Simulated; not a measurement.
# Sn2Rb3SbAu7, PBE: a self-consistent calculation at fixed positions

Program: an electronic-structure code (development build), plane waves with its own PAW datasets. The cell is a crystal's, with a point defect. It was generated, and needn't be a real material.

## Input

Lengths are in Å, energies in eV and positions fractional. Keys for the starting density, mixing and convergence are left out.

```yaml
crystal:
  lattice:
    - [6.80797, 0.028362, -0.002135]
    - [-3.379423, 5.936903, 0.005045]
    - [-3.398841, 1.976063, 9.787502]
  atoms:
    - { symbol: Sn, position: [0.444111, 0.552328, 0.347081] }
    - { symbol: Sn, position: [0.54888, 0.452704, 0.648141] }
    - { symbol: Rb, position: [0.815851, 0.195567, 0.436848] }
    - { symbol: Sb, position: [0.184969, 0.813822, 0.557347] }
    - { symbol: Au, position: [0.012662, 0.011849, 0.998918] }
    - { symbol: Au, position: [0.78997, 0.216196, 0.768968] }
    - { symbol: Au, position: [0.781436, 0.807296, 0.76897] }
    - { symbol: Au, position: [0.196725, 0.208257, 0.768056] }
    - { symbol: Au, position: [0.208783, 0.78557, 0.230508] }
    - { symbol: Au, position: [0.803911, 0.776686, 0.229237] }
    - { symbol: Au, position: [0.21455, 0.195327, 0.231625] }
    - { symbol: Rb, position: [0.681409, 0.308365, 0.058949] }
    - { symbol: Rb, position: [0.309128, 0.690261, 0.945126] }
kpoints:
  mp_grid: { grid: [3, 3, 2], shift: [0.5, 0.5, 0.0] }
magnetization:
  spin_polarized: false
scf:
  occupations: { method: fermi_dirac, width: 0.0152 }
  lower_state_search: "off"
hamiltonian:
  pseudopotentials: { kind: paw }
  xc: pbe
basis:
  ecutwfc: 420
```

## Result

- Free energy: -120381.9622 eV per cell, -9260.1509 eV per atom (its zero depends on the PAW datasets)
- Energy extrapolated to zero smearing: -120381.9549 eV per cell
- Valence electrons: 203
- k-points at the start of the run: 10
- Spin: not polarised

Electrons near each atom are the smooth valence density's integral over a sphere (radii in Å: Sn 1.40, Rb 1.40, Sb 1.40, Au 1.40). The spheres may overlap, only waves up to 11 Å⁻¹ are summed, and the values aren't ionic charges.

| Atom | Electrons |
|---|---|
| Sn 1 | 12.37 |
| Sn 2 | 12.31 |
| Rb 3 | 7.45 |
| Sb 4 | 12.81 |
| Au 5 | 17.85 |
| Au 6 | 17.85 |
| Au 7 | 17.84 |
| Au 8 | 17.86 |
| Au 9 | 17.89 |
| Au 10 | 17.85 |
| Au 11 | 17.85 |
| Rb 12 | 7.45 |
| Rb 13 | 7.46 |

Long-wave Fourier components of the smooth valence density, as its integral over the cell times exp(-iG·r), in electrons:

| h k l | d, Å | Re | Im |
|---|---|---|---|
| 0 0 1 | 9.785 | 10.2 | 1.62 |
| 0 1 0 | 5.831 | 21.9 | 4.52 |
| 1 0 0 | 5.813 | 22.8 | -7.24 |
| 1 -1 -1 | 5.775 | 23.7 | 4.30 |
| 0 1 1 | 5.518 | 48.6 | -3.04 |
| 1 0 -1 | 5.498 | 47.8 | 3.44 |
| 1 -1 0 | 5.463 | 47.1 | -5.19 |
| 0 0 2 | 4.893 | -59.8 | -4.10 |
| 0 1 -1 | 4.619 | -6.49 | -8.05 |
| 1 0 1 | 4.613 | -7.30 | 4.30 |
| 1 -1 -2 | 4.596 | -6.80 | -4.36 |
| 0 1 2 | 4.182 | 5.24 | 1.92 |
| 1 0 -2 | 4.172 | 3.85 | -4.27 |
| 1 -1 1 | 4.155 | 2.86 | 2.46 |

This state isn't known to be the ground state.
